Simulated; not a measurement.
# Cs2Fe6Se4, PBEsol: a self-consistent calculation at fixed positions

Program: an electronic-structure code (development build), plane waves with its own PAW datasets. The cell is a known structure type with other elements put in, then strained and with its atoms displaced. It was generated, and needn't be a real material.

## Input

Lengths are in Å, energies in eV and positions fractional. Keys for the starting density, mixing and convergence are left out.

```yaml
crystal:
  lattice:
    - [-0.002996, 4.223122, -0.004092]
    - [8.052432, -2.117208, -0.019315]
    - [3.385105, 0.005379, -7.852992]
  atoms:
    - { symbol: Cs, position: [0.134446, 0.273971, 0.949727] }
    - { symbol: Cs, position: [0.841374, 0.709015, 0.048613] }
    - { symbol: Fe, position: [0.598444, 0.181722, 0.351501] }
    - { symbol: Fe, position: [0.413622, 0.805591, 0.645425] }
    - { symbol: Se, position: [0.515546, 0.020932, 0.790777] }
    - { symbol: Se, position: [0.478475, 0.953461, 0.238834] }
    - { symbol: Fe, position: [0.08197, 0.113512, 0.592769] }
    - { symbol: Fe, position: [0.953452, 0.907845, 0.401586] }
    - { symbol: Se, position: [0.227795, 0.394447, 0.326423] }
    - { symbol: Se, position: [0.833392, 0.618329, 0.686978] }
    - { symbol: Fe, position: [0.674383, 0.389007, 0.553681] }
    - { symbol: Fe, position: [0.286705, 0.635157, 0.428364] }
kpoints:
  mp_grid: { grid: [5, 3, 3], shift: [0.5, 0.0, 0.0] }
magnetization:
  spin_polarized: false
scf:
  occupations: { method: gaussian, width: 0.0155 }
  lower_state_search: "off"
hamiltonian:
  pseudopotentials: { kind: paw }
  xc: pbesol
basis:
  ecutwfc: 420
```

## Result

- Free energy: -59557.1545 eV per cell, -4963.0962 eV per atom (its zero depends on the PAW datasets)
- Energy extrapolated to zero smearing: -59557.1519 eV per cell
- Valence electrons: 178
- k-points at the start of the run: 23
- Spin: not polarised

Electrons near each atom are the smooth valence density's integral over a sphere (radii in Å: Cs 1.40, Fe 1.40, Se 1.40). The spheres may overlap, only waves up to 11 Å⁻¹ are summed, and the values aren't ionic charges.

| Atom | Electrons |
|---|---|
| Cs 1 | 6.70 |
| Cs 2 | 6.72 |
| Fe 3 | 15.39 |
| Fe 4 | 15.43 |
| Se 5 | 14.98 |
| Se 6 | 15.17 |
| Fe 7 | 15.36 |
| Fe 8 | 15.46 |
| Se 9 | 15.04 |
| Se 10 | 15.02 |
| Fe 11 | 15.26 |
| Fe 12 | 15.43 |

Long-wave Fourier components of the smooth valence density, as its integral over the cell times exp(-iG·r), in electrons:

| h k l | d, Å | Re | Im |
|---|---|---|---|
| 0 0 1 | 7.844 | -64.8 | -2.02 |
| 0 1 0 | 7.385 | 17.3 | 3.59 |
| 0 1 1 | 6.927 | -5.93 | -0.90 |
| 0 1 -1 | 4.548 | 15.0 | 0.89 |
| 0 1 2 | 4.232 | -5.71 | -0.06 |
| 1 -1 0 | 4.063 | -16.5 | -1.25 |
| 1 0 0 | 4.058 | -18.4 | -4.60 |
| 0 2 1 | 4.013 | 19.5 | -2.86 |
| 0 0 2 | 3.922 | -11.6 | 8.12 |
| 1 0 1 | 3.780 | -14.1 | 7.16 |
| 1 -1 -1 | 3.777 | -15.4 | 1.68 |
| 0 2 0 | 3.692 | 7.78 | -0.13 |
| 0 2 2 | 3.464 | -25.0 | 6.24 |
| 1 -1 1 | 3.459 | 12.7 | 2.21 |

This state isn't known to be the ground state.
